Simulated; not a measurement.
# Sn7O16, r2SCAN: a self-consistent calculation at fixed positions

Program: an electronic-structure code (development build), plane waves with its own PAW datasets. The cell is a crystal's, with a point defect. It was generated, and needn't be a real material.

## Input

Lengths are in Å, energies in eV and positions fractional. Keys for the starting density, mixing and convergence are left out.

```yaml
crystal:
  lattice:
    - [4.7643594, 4.7643594, 0.0]
    - [-4.7643594, 4.7643594, 0.0]
    - [0.0, 0.0, 6.28895441]
  atoms:
    - { symbol: Sn, position: [0.0, 0.0, 0.5] }
    - { symbol: Sn, position: [0.5, 0.5, 0.0] }
    - { symbol: Sn, position: [0.5, 0.5, 0.5] }
    - { symbol: Sn, position: [0.5, 0.0, 0.25] }
    - { symbol: Sn, position: [0.5, 0.0, 0.75] }
    - { symbol: Sn, position: [0.0, 0.5, 0.25] }
    - { symbol: Sn, position: [0.0, 0.5, 0.75] }
    - { symbol: O, position: [0.304, 0.0, 0.0], spin: 0.1667 }
    - { symbol: O, position: [0.304, 0.0, 0.5] }
    - { symbol: O, position: [0.804, 0.5, 0.0] }
    - { symbol: O, position: [0.804, 0.5, 0.5] }
    - { symbol: O, position: [0.696, 0.0, 0.0], spin: 0.1667 }
    - { symbol: O, position: [0.696, 0.0, 0.5] }
    - { symbol: O, position: [0.196, 0.5, 0.0] }
    - { symbol: O, position: [0.196, 0.5, 0.5] }
    - { symbol: O, position: [0.5, 0.696, 0.25] }
    - { symbol: O, position: [0.5, 0.696, 0.75] }
    - { symbol: O, position: [0.0, 0.196, 0.25], spin: 0.1667 }
    - { symbol: O, position: [0.0, 0.196, 0.75], spin: 0.1667 }
    - { symbol: O, position: [0.5, 0.304, 0.25] }
    - { symbol: O, position: [0.5, 0.304, 0.75] }
    - { symbol: O, position: [0.0, 0.804, 0.25], spin: 0.1667 }
    - { symbol: O, position: [0.0, 0.804, 0.75], spin: 0.1667 }
kpoints:
  mp_grid: { grid: [3, 3, 3], shift: [0.0, 0.0, 0.0] }
magnetization:
  spin_polarized: true
scf:
  occupations: { method: fermi_dirac, width: 0.0558 }
hamiltonian:
  pseudopotentials: { kind: paw }
  xc: r2scan
basis:
  ecutwfc: 500
total_charge: -3
```

## Result

- Free energy: -51333.2720 eV per cell, -2231.8814 eV per atom (its zero depends on the PAW datasets)
- Energy extrapolated to zero smearing: -51333.2501 eV per cell
- Valence electrons: 197
- k-points at the start of the run: 8
- Spin: collinear
- Total spin moment of the cell: about 1.1 μB

Electrons near each atom are the smooth valence density's integral over a sphere (radii in Å: Sn 1.40, O 0.95). The spheres may overlap, only waves up to 11 Å⁻¹ are summed, and the values aren't ionic charges. The spin moments are the program's own, from other spheres that don't overlap.

| Atom | Electrons | Spin moment, μB |
|---|---|---|
| Sn 1 | 12.78 | 0.00 |
| Sn 2 | 12.80 | 0.00 |
| Sn 3 | 12.83 | 0.00 |
| Sn 4 | 12.83 | 0.00 |
| Sn 5 | 12.83 | 0.00 |
| Sn 6 | 12.83 | 0.00 |
| Sn 7 | 12.83 | 0.00 |
| O 8 | 5.66 | 0.26 |
| O 9 | 5.86 | 0.00 |
| O 10 | 5.86 | 0.00 |
| O 11 | 5.87 | 0.00 |
| O 12 | 5.66 | 0.26 |
| O 13 | 5.86 | 0.00 |
| O 14 | 5.86 | 0.00 |
| O 15 | 5.87 | 0.00 |
| O 16 | 5.86 | 0.00 |
| O 17 | 5.86 | 0.00 |
| O 18 | 5.71 | 0.12 |
| O 19 | 5.71 | 0.12 |
| O 20 | 5.86 | 0.00 |
| O 21 | 5.86 | 0.00 |
| O 22 | 5.71 | 0.12 |
| O 23 | 5.71 | 0.12 |

Long-wave Fourier components of the smooth valence density, as its integral over the cell times exp(-iG·r), in electrons:

| h k l | d, Å | Re | Im |
|---|---|---|---|
| 0 1 0 | 6.738 | -11.8 | 0.00 |
| 1 0 0 | 6.738 | -11.6 | 0.00 |
| 0 0 1 | 6.289 | -11.6 | 0.00 |
| 1 1 0 | 4.764 | -10.6 | 0.00 |
| 1 -1 0 | 4.764 | -10.6 | 0.00 |
| 0 1 1 | 4.598 | -10.3 | 0.00 |
| 0 1 -1 | 4.598 | -10.3 | 0.00 |
| 1 0 1 | 4.598 | -10.5 | 0.00 |
| 1 0 -1 | 4.598 | -10.5 | 0.00 |
| 1 1 1 | 3.798 | -9.41 | 0.00 |
| 1 1 -1 | 3.798 | -9.41 | 0.00 |
| 1 -1 1 | 3.798 | -9.41 | 0.00 |
| 1 -1 -1 | 3.798 | -9.41 | 0.00 |
| 0 2 0 | 3.369 | 69.4 | 0.00 |

This state isn't known to be the ground state.
